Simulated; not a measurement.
# Sr4Pt4Al2, PBE: a self-consistent calculation at fixed positions

Program: an electronic-structure code (development build), plane waves with its own PAW datasets. The cell is a known structure type with other elements put in, at an estimated volume. It was generated, and needn't be a real material.

## Input

Lengths are in Å, energies in eV and positions fractional. Keys for the starting density, mixing and convergence are left out.

```yaml
crystal:
  lattice:
    - [-5.300458, 0.0, 3.07594]
    - [5.300458, 0.0, 3.07594]
    - [0.0, 7.93066, 3.07594]
  atoms:
    - { symbol: Sr, position: [0.30638, 0.6416, 0.09872] }
    - { symbol: Sr, position: [0.74032, 0.4051, 0.90128] }
    - { symbol: Sr, position: [0.3916, 0.55638, 0.59872] }
    - { symbol: Sr, position: [0.1551, 0.99032, 0.40128] }
    - { symbol: Pt, position: [0.74642, 0.069, 0.24458] }
    - { symbol: Pt, position: [0.31358, 0.991, 0.75542] }
    - { symbol: Pt, position: [0.819, 0.99642, 0.74458] }
    - { symbol: Pt, position: [0.741, 0.56358, 0.25542] }
    - { symbol: Al, position: [0.0, 0.0, 0.0] }
    - { symbol: Al, position: [0.75, 0.25, 0.5] }
kpoints:
  mp_grid: { grid: [4, 4, 3], shift: [0.5, 0.5, 0.5] }
magnetization:
  spin_polarized: false
scf:
  occupations: { method: fermi_dirac }
  lower_state_search: "off"
hamiltonian:
  pseudopotentials: { kind: paw }
  xc: pbe
basis:
  ecutwfc: 420
```

## Result

- Free energy: -65352.6134 eV per cell, -6535.2613 eV per atom (its zero depends on the PAW datasets)
- Energy extrapolated to zero smearing: -65352.5363 eV per cell
- Valence electrons: 118
- k-points at the start of the run: 16
- Spin: not polarised

Electrons near each atom are the smooth valence density's integral over a sphere (radii in Å: Sr 1.40, Pt 1.40, Al 1.40). The spheres may overlap, only waves up to 11 Å⁻¹ are summed, and the values aren't ionic charges.

| Atom | Electrons |
|---|---|
| Sr 1 | 8.04 |
| Sr 2 | 8.04 |
| Sr 3 | 8.04 |
| Sr 4 | 8.04 |
| Pt 5 | 16.91 |
| Pt 6 | 16.91 |
| Pt 7 | 16.91 |
| Pt 8 | 16.91 |
| Al 9 | 2.15 |
| Al 10 | 2.15 |

Long-wave Fourier components of the smooth valence density, as its integral over the cell times exp(-iG·r), in electrons:

| h k l | d, Å | Re | Im |
|---|---|---|---|
| 0 1 0 | 5.045 | 21.5 | 3.51 |
| 0 1 1 | 5.045 | -3.50 | 21.5 |
| 1 0 0 | 5.045 | -3.51 | 21.5 |
| 1 0 1 | 5.045 | 21.5 | 3.50 |
| 1 -1 1 | 4.407 | -9.05 | 0.00 |
| 1 -1 -1 | 4.407 | -9.05 | 0.00 |
| 0 0 2 | 3.965 | -43.3 | 0.00 |
| 0 1 2 | 3.750 | -19.2 | 7.50 |
| 0 1 -1 | 3.750 | -7.50 | -19.2 |
| 1 0 2 | 3.750 | -7.50 | -19.2 |
| 1 0 -1 | 3.750 | -19.2 | 7.50 |
| 1 -1 2 | 3.175 | 18.9 | -0.01 |
| 1 -1 -2 | 3.175 | -18.9 | -0.01 |
| 1 -2 0 | 3.009 | -6.41 | 6.31 |

This state isn't known to be the ground state.
